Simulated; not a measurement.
# YSbPtIn4Bi4, r2SCAN: a self-consistent calculation at fixed positions

Program: an electronic-structure code (development build), plane waves with its own PAW datasets. The cell is a stack of two films. It was generated, and needn't be a real material.

## Input

Lengths are in Å, energies in eV and positions fractional. Keys for the starting density, mixing and convergence are left out.

```yaml
crystal:
  lattice:
    - [4.74201, -0.021216, 0.071251]
    - [-0.021484, 4.842723, -0.024578]
    - [0.207848, -0.070802, 14.008576]
  atoms:
    - { symbol: "Y", position: [0.086196, 0.501557, 0.170095] }
    - { symbol: Sb, position: [0.626303, 0.996239, 0.160191] }
    - { symbol: Pt, position: [0.592795, 0.478618, 0.057618] }
    - { symbol: In, position: [0.247477, 0.286815, 0.326586] }
    - { symbol: In, position: [0.218252, 0.306031, 0.713134] }
    - { symbol: In, position: [0.237372, 0.795206, 0.518959] }
    - { symbol: In, position: [0.209698, 0.780584, 0.901334] }
    - { symbol: Bi, position: [0.843188, 0.812659, 0.324443] }
    - { symbol: Bi, position: [0.851888, 0.774577, 0.706069] }
    - { symbol: Bi, position: [0.633946, 0.317877, 0.517016] }
    - { symbol: Bi, position: [0.653279, 0.28704, 0.903697] }
kpoints:
  mp_grid: { grid: [4, 4, 2], shift: [0.0, 0.5, 0.0] }
magnetization:
  spin_polarized: false
scf:
  occupations: { method: fermi_dirac }
  lower_state_search: "off"
hamiltonian:
  pseudopotentials: { kind: paw }
  xc: r2scan
basis:
  ecutwfc: 500
```

## Result

- Free energy: -94986.2744 eV per cell, -8635.1159 eV per atom (its zero depends on the PAW datasets)
- Energy extrapolated to zero smearing: -94986.1927 eV per cell
- Valence electrons: 156
- k-points at the start of the run: 16
- Spin: not polarised

Electrons near each atom are the smooth valence density's integral over a sphere (radii in Å: Y 1.40, Sb 1.40, Pt 1.40, In 1.40, Bi 1.40). The spheres may overlap, only waves up to 11 Å⁻¹ are summed, and the values aren't ionic charges.

| Atom | Electrons |
|---|---|
| Y 1 | 9.03 |
| Sb 2 | 13.20 |
| Pt 3 | 17.25 |
| In 4 | 11.55 |
| In 5 | 11.37 |
| In 6 | 11.35 |
| In 7 | 11.30 |
| Bi 8 | 13.03 |
| Bi 9 | 12.83 |
| Bi 10 | 12.80 |
| Bi 11 | 13.01 |

Long-wave Fourier components of the smooth valence density, as its integral over the cell times exp(-iG·r), in electrons:

| h k l | d, Å | Re | Im |
|---|---|---|---|
| 0 0 1 | 14.003 | 5.32 | -7.04 |
| 0 0 2 | 7.002 | -1.93 | -5.08 |
| 0 1 0 | 4.842 | -12.8 | -0.98 |
| 1 0 0 | 4.740 | -9.33 | 8.64 |
| 0 0 3 | 4.668 | -2.39 | 1.64 |
| 0 1 -1 | 4.591 | -9.20 | -0.92 |
| 0 1 1 | 4.562 | -10.9 | -5.02 |
| 1 0 1 | 4.531 | -6.67 | 16.7 |
| 1 0 -1 | 4.450 | -21.4 | 6.15 |
| 0 1 -2 | 4.001 | -13.4 | -10.3 |
| 1 0 2 | 3.981 | -15.8 | 12.1 |
| 0 1 2 | 3.964 | -11.2 | 3.01 |
| 1 0 -2 | 3.872 | -35.2 | -3.93 |
| 0 0 4 | 3.501 | -1.40 | 2.69 |

This state isn't known to be the ground state.
